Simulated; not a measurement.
# Pd2Lu6, HSE06: a self-consistent calculation at fixed positions

Program: an electronic-structure code (development build), plane waves with its own PAW datasets. The cell is a known structure type with other elements put in, at an estimated volume. It was generated, and needn't be a real material.

## Input

Lengths are in Å, energies in eV and positions fractional. Keys for the starting density, mixing and convergence are left out.

```yaml
crystal:
  lattice:
    - [5.646617, 0.0, 0.0]
    - [0.0, 5.646617, 0.0]
    - [0.0, 0.0, 5.646617]
  atoms:
    - { symbol: Pd, position: [0.0, 0.0, 0.0] }
    - { symbol: Pd, position: [0.5, 0.5, 0.5] }
    - { symbol: Lu, position: [0.25, 0.0, 0.5] }
    - { symbol: Lu, position: [0.5, 0.75, 0.0] }
    - { symbol: Lu, position: [0.75, 0.0, 0.5] }
    - { symbol: Lu, position: [0.5, 0.25, 0.0] }
    - { symbol: Lu, position: [0.0, 0.5, 0.75] }
    - { symbol: Lu, position: [0.0, 0.5, 0.25] }
kpoints:
  mp_grid: { grid: [2, 2, 2], shift: [0, 0, 0] }
magnetization:
  spin_polarized: false
scf:
  occupations: { method: fermi_dirac }
hamiltonian:
  pseudopotentials: { kind: paw }
  xc: hse06
basis:
  ecutwfc: 420
```

## Result

The hybrid ran on the mesh above. Its free energy and density were then corrected to a 3×3×3 mesh, by adding the change that a PBE run showed between the two meshes.

- Free energy: -102344.5179 eV per cell, -12793.0647 eV per atom (its zero depends on the PAW datasets)
- Valence electrons: 186
- k-points at the start of the run: 4
- Spin: not polarised

Electrons near each atom are the smooth valence density's integral over a sphere (radii in Å: Pd 1.40, Lu 1.40). The spheres may overlap, only waves up to 11 Å⁻¹ are summed, and the values aren't ionic charges.

| Atom | Electrons |
|---|---|
| Pd 1 | 17.37 |
| Pd 2 | 17.37 |
| Lu 3 | 22.97 |
| Lu 4 | 22.97 |
| Lu 5 | 22.97 |
| Lu 6 | 22.97 |
| Lu 7 | 22.97 |
| Lu 8 | 22.97 |

Long-wave Fourier components of the smooth valence density, as its integral over the cell times exp(-iG·r), in electrons:

| h k l | d, Å | Re | Im |
|---|---|---|---|
| 0 1 1 | 3.993 | -11.5 | 0.00 |
| 0 1 -1 | 3.993 | -11.5 | 0.00 |
| 1 0 1 | 3.993 | -11.5 | 0.00 |
| 1 0 -1 | 3.993 | -11.5 | 0.00 |
| 1 1 0 | 3.993 | -11.5 | 0.00 |
| 1 -1 0 | 3.993 | -11.5 | 0.00 |
| 0 0 2 | 2.823 | 55.5 | 0.00 |
| 0 2 0 | 2.823 | 55.5 | 0.00 |
| 2 0 0 | 2.823 | 55.5 | 0.00 |
| 0 1 2 | 2.525 | 61.2 | 0.00 |
| 0 1 -2 | 2.525 | 61.2 | 0.00 |
| 0 2 1 | 2.525 | -61.2 | 0.00 |
| 0 2 -1 | 2.525 | -61.2 | 0.00 |
| 1 0 2 | 2.525 | -61.2 | 0.00 |

This state isn't known to be the ground state.
